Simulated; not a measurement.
# NbF6Rb2, HSE06: a self-consistent calculation at fixed positions

Program: an electronic-structure code (development build), plane waves with its own PAW datasets. The cell matches entry 4030277 of the Crystallography Open Database, at 1.021 times its volume per atom.

## Input

Lengths are in Å, energies in eV and positions fractional. Keys for the starting density, mixing and convergence are left out.

```yaml
crystal:
  lattice:
    - [3.056948, 5.294786, 0.0]
    - [-3.056948, 5.294786, 0.0]
    - [0.0, 0.0, 4.834599]
  atoms:
    - { symbol: Nb, position: [0.0, 0.0, 0.0] }
    - { symbol: F, position: [0.156, 0.688, 0.202] }
    - { symbol: F, position: [0.156, 0.156, 0.202] }
    - { symbol: F, position: [0.688, 0.156, 0.202] }
    - { symbol: F, position: [0.844, 0.312, 0.798] }
    - { symbol: F, position: [0.312, 0.844, 0.798] }
    - { symbol: F, position: [0.844, 0.844, 0.798] }
    - { symbol: Rb, position: [0.33333, 0.33334, 0.669] }
    - { symbol: Rb, position: [0.66667, 0.66666, 0.331] }
kpoints:
  mp_grid: { grid: [2, 2, 2], shift: [0, 0, 0] }
magnetization:
  spin_polarized: false
scf:
  occupations: { method: fermi_dirac }
hamiltonian:
  pseudopotentials: { kind: paw }
  xc: hse06
basis:
  ecutwfc: 420
```

## Result

The hybrid ran on the mesh above. Its free energy and density were then corrected to a 4×4×4 mesh, by adding the change that a PBE run showed between the two meshes.

- Free energy: -15952.6466 eV per cell, -1772.5163 eV per atom (its zero depends on the PAW datasets)
- Valence electrons: 73
- k-points at the start of the run: 4
- Spin: not polarised

Electrons near each atom are the smooth valence density's integral over a sphere (radii in Å: Nb 1.40, F 0.96, Rb 1.40). The spheres may overlap, only waves up to 11 Å⁻¹ are summed, and the values aren't ionic charges.

| Atom | Electrons |
|---|---|
| Nb 1 | 12.38 |
| F 2 | 6.80 |
| F 3 | 6.80 |
| F 4 | 6.80 |
| F 5 | 6.80 |
| F 6 | 6.80 |
| F 7 | 6.80 |
| Rb 8 | 7.44 |
| Rb 9 | 7.44 |

Long-wave Fourier components of the smooth valence density, as its integral over the cell times exp(-iG·r), in electrons:

| h k l | d, Å | Re | Im |
|---|---|---|---|
| 0 1 0 | 5.295 | 12.9 | 0.00 |
| 1 0 0 | 5.295 | 12.9 | 0.00 |
| 1 1 0 | 5.295 | 12.9 | 0.00 |
| 0 0 1 | 4.835 | 14.8 | 0.00 |
| 0 1 1 | 3.570 | 12.0 | 0.00 |
| 0 1 -1 | 3.570 | 13.5 | 0.00 |
| 1 0 1 | 3.570 | 12.0 | 0.00 |
| 1 0 -1 | 3.570 | 13.5 | 0.00 |
| 1 1 1 | 3.570 | 13.5 | 0.00 |
| 1 1 -1 | 3.570 | 12.0 | 0.00 |
| 1 2 0 | 3.057 | 4.69 | 0.00 |
| 2 1 0 | 3.057 | 4.69 | 0.00 |
| 1 -1 0 | 3.057 | 4.69 | 0.00 |
| 0 2 0 | 2.647 | -12.7 | 0.00 |

This state isn't known to be the ground state.
